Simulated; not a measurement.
# P2Eu2Au2, r2SCAN +U: a self-consistent calculation at fixed positions

Program: an electronic-structure code (development build), plane waves with its own PAW datasets. The cell is strained, with displaced atoms. It was generated, and needn't be a real material.

## Input

Lengths are in Å, energies in eV and positions fractional. Keys for the starting density, mixing and convergence are left out.

```yaml
crystal:
  lattice:
    - [4.449351, 0.056849, 0.046638]
    - [-2.175442, 3.562701, -0.017372]
    - [0.089297, 0.013148, 8.3002]
  atoms:
    - { symbol: P, position: [0.317584, 0.681336, 0.25967] }
    - { symbol: P, position: [0.659025, 0.349115, 0.755099] }
    - { symbol: Eu, position: [0.005845, 0.99535, 0.97734] }
    - { symbol: Eu, position: [0.008549, 0.012157, 0.475364] }
    - { symbol: Au, position: [0.31502, 0.7044, 0.770929] }
    - { symbol: Au, position: [0.699649, 0.35115, 0.252598] }
kpoints:
  mp_grid: { grid: [5, 5, 2], shift: [0.5, 0.0, 0.5] }
magnetization:
  spin_polarized: true
scf:
  occupations: { method: fermi_dirac }
hamiltonian:
  pseudopotentials: { kind: paw }
  xc: r2scan
  hubbard:
    projectors: all-electron-ortho-atomic
    sites: [{ species: Eu, l: f, u_eff: 3.91 }]
basis:
  ecutwfc: 500
```

## Result

- Free energy: -45411.0211 eV per cell, -7568.5035 eV per atom (its zero depends on the PAW datasets)
- Energy extrapolated to zero smearing: -45411.0081 eV per cell
- Valence electrons: 82
- k-points at the start of the run: 25
- Spin: collinear
- Total spin moment of the cell: about 14.1 μB

Electrons near each atom are the smooth valence density's integral over a sphere (radii in Å: P 1.39, Eu 1.40, Au 1.40). The spheres may overlap, only waves up to 11 Å⁻¹ are summed, and the values aren't ionic charges. The spin moments are the program's own, from other spheres that don't overlap.

| Atom | Electrons | Spin moment, μB |
|---|---|---|
| P 1 | 4.74 | -0.05 |
| P 2 | 4.73 | -0.05 |
| Eu 3 | 14.92 | 6.85 |
| Eu 4 | 14.88 | 6.89 |
| Au 5 | 18.12 | -0.02 |
| Au 6 | 18.10 | -0.02 |

Long-wave Fourier components of the smooth valence density, as its integral over the cell times exp(-iG·r), in electrons:

| h k l | d, Å | Re | Im |
|---|---|---|---|
| 0 0 1 | 8.299 | 1.95 | -0.33 |
| 0 0 2 | 4.149 | -11.1 | 12.1 |
| 1 0 0 | 3.826 | 10.9 | -0.81 |
| 1 -1 0 | 3.737 | 1.71 | -3.39 |
| 0 1 0 | 3.590 | 8.12 | 1.82 |
| 1 0 1 | 3.501 | 19.7 | -2.97 |
| 1 0 -1 | 3.449 | -20.7 | 0.13 |
| 1 -1 1 | 3.428 | -15.9 | -1.69 |
| 1 -1 -1 | 3.387 | 13.6 | 1.97 |
| 0 1 1 | 3.299 | -18.9 | 6.19 |
| 0 1 -1 | 3.292 | 18.4 | -0.79 |
| 1 0 2 | 2.841 | 29.7 | 2.65 |
| 1 -1 2 | 2.800 | 32.1 | 4.86 |
| 1 0 -2 | 2.786 | 23.8 | -5.39 |

This state isn't known to be the ground state.
